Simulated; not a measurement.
# YbS2Na, PBE: a self-consistent calculation at fixed positions

Program: an electronic-structure code (development build), plane waves with its own PAW datasets. The cell is strained, with displaced atoms. It was generated, and needn't be a real material.

## Input

Lengths are in Å, energies in eV and positions fractional. Keys for the starting density, mixing and convergence are left out.

```yaml
crystal:
  lattice:
    - [4.033107, 0.042368, -0.041805]
    - [-1.979862, 3.416194, 0.007741]
    - [-2.07482, 1.098981, 6.775613]
  atoms:
    - { symbol: Yb, position: [0.026652, 0.989895, 0.007662] }
    - { symbol: S, position: [0.236073, 0.757631, 0.781716] }
    - { symbol: S, position: [0.722063, 0.212928, 0.271639] }
    - { symbol: Na, position: [0.443764, 0.471329, 0.479611] }
kpoints:
  mp_grid: { grid: [5, 5, 3], shift: [0.0, 0.5, 0.5] }
magnetization:
  spin_polarized: true
scf:
  occupations: { method: fermi_dirac }
hamiltonian:
  pseudopotentials: { kind: paw }
  xc: pbe
basis:
  ecutwfc: 420
```

## Result

- Free energy: -17091.4929 eV per cell, -4272.8732 eV per atom (its zero depends on the PAW datasets)
- Energy extrapolated to zero smearing: -17091.3919 eV per cell
- Valence electrons: 45
- k-points at the start of the run: 38
- Spin: collinear
- Total spin moment of the cell: about -0.6 μB

Electrons near each atom are the smooth valence density's integral over a sphere (radii in Å: Yb 1.40, S 1.32, Na 1.40). The spheres may overlap, only waves up to 11 Å⁻¹ are summed, and the values aren't ionic charges. The spin moments are the program's own, from other spheres that don't overlap.

| Atom | Electrons | Spin moment, μB |
|---|---|---|
| Yb 1 | 21.92 | -0.46 |
| S 2 | 5.33 | -0.05 |
| S 3 | 5.31 | -0.06 |
| Na 4 | 8.32 | 0.00 |

Long-wave Fourier components of the smooth valence density, as its integral over the cell times exp(-iG·r), in electrons:

| h k l | d, Å | Re | Im |
|---|---|---|---|
| 0 0 1 | 6.758 | 13.9 | -2.17 |
| 1 0 0 | 3.446 | 10.5 | -5.42 |
| 1 -1 -1 | 3.405 | 9.39 | -3.69 |
| 0 1 0 | 3.393 | 11.5 | -0.06 |
| 0 0 2 | 3.379 | 18.0 | 2.24 |
| 1 0 -1 | 3.339 | 17.9 | -2.43 |
| 1 -1 0 | 3.249 | 17.3 | -2.98 |
| 0 1 1 | 3.248 | 17.7 | 2.82 |
| 1 -1 -2 | 2.869 | 26.8 | -0.88 |
| 1 0 1 | 2.857 | 26.1 | -0.55 |
| 0 1 -1 | 2.854 | 27.0 | 3.36 |
| 1 0 -2 | 2.683 | 8.78 | -1.79 |
| 0 1 2 | 2.612 | 8.44 | -2.93 |
| 1 -1 1 | 2.608 | 8.60 | -6.04 |

This state isn't known to be the ground state.
